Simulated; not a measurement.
# CaIr, a composed functional: a self-consistent calculation at fixed positions

Program: an electronic-structure code (development build), plane waves with its own PAW datasets. The cell is a known structure type with other elements put in, at an estimated volume. It was generated, and needn't be a real material.

## Input

Lengths are in Å, energies in eV and positions fractional. Keys for the starting density, mixing and convergence are left out.

```yaml
crystal:
  lattice:
    - [0.0, 2.56956692, 2.56956692]
    - [2.56956692, 0.0, 2.56956692]
    - [2.56956692, 2.56956692, 0.0]
  atoms:
    - { symbol: Ca, position: [0.0, 0.0, 0.0] }
    - { symbol: Ir, position: [0.5, 0.5, 0.5] }
kpoints:
  mp_grid: { grid: [6, 6, 6], shift: [0.0, 0.0, 0.0] }
magnetization:
  spin_polarized: false
scf:
  occupations: { method: fermi_dirac }
  lower_state_search: "off"
hamiltonian:
  pseudopotentials: { kind: paw }
  xc:
    exchange: { pbe: { weight: 1.0, kappa: 0.543, mu: 0.2767 } }
    correlation: { pbe: { weight: 1.0, beta: 0.0629 } }
basis:
  ecutwfc: 420
```

## Result

- Free energy: -13829.7417 eV per cell, -6914.8708 eV per atom (its zero depends on the PAW datasets)
- Energy extrapolated to zero smearing: -13829.7059 eV per cell
- Valence electrons: 27
- k-points at the start of the run: 16
- Spin: not polarised

Electrons near each atom are the smooth valence density's integral over a sphere (radii in Å: Ca 1.40, Ir 1.40). The spheres may overlap, only waves up to 11 Å⁻¹ are summed, and the values aren't ionic charges.

| Atom | Electrons |
|---|---|
| Ca 1 | 9.34 |
| Ir 2 | 16.14 |

Long-wave Fourier components of the smooth valence density, as its integral over the cell times exp(-iG·r), in electrons:

| h k l | d, Å | Re | Im |
|---|---|---|---|
| 0 1 0 | 2.967 | -4.27 | 0.00 |
| 1 0 0 | 2.967 | -4.27 | 0.00 |
| 1 1 1 | 2.967 | -4.27 | 0.00 |
| 0 0 1 | 2.967 | -4.27 | 0.00 |
| 0 1 1 | 2.570 | 13.4 | 0.00 |
| 1 0 1 | 2.570 | 13.4 | 0.00 |
| 1 1 0 | 2.570 | 13.4 | 0.00 |
| 1 -1 0 | 1.817 | 7.79 | 0.00 |
| 0 1 -1 | 1.817 | 7.79 | 0.00 |
| 1 0 -1 | 1.817 | 7.79 | 0.00 |
| 1 2 1 | 1.817 | 7.79 | 0.00 |
| 2 1 1 | 1.817 | 7.79 | 0.00 |
| 1 1 2 | 1.817 | 7.79 | 0.00 |
| 0 2 1 | 1.550 | -1.01 | 0.00 |

This state isn't known to be the ground state.
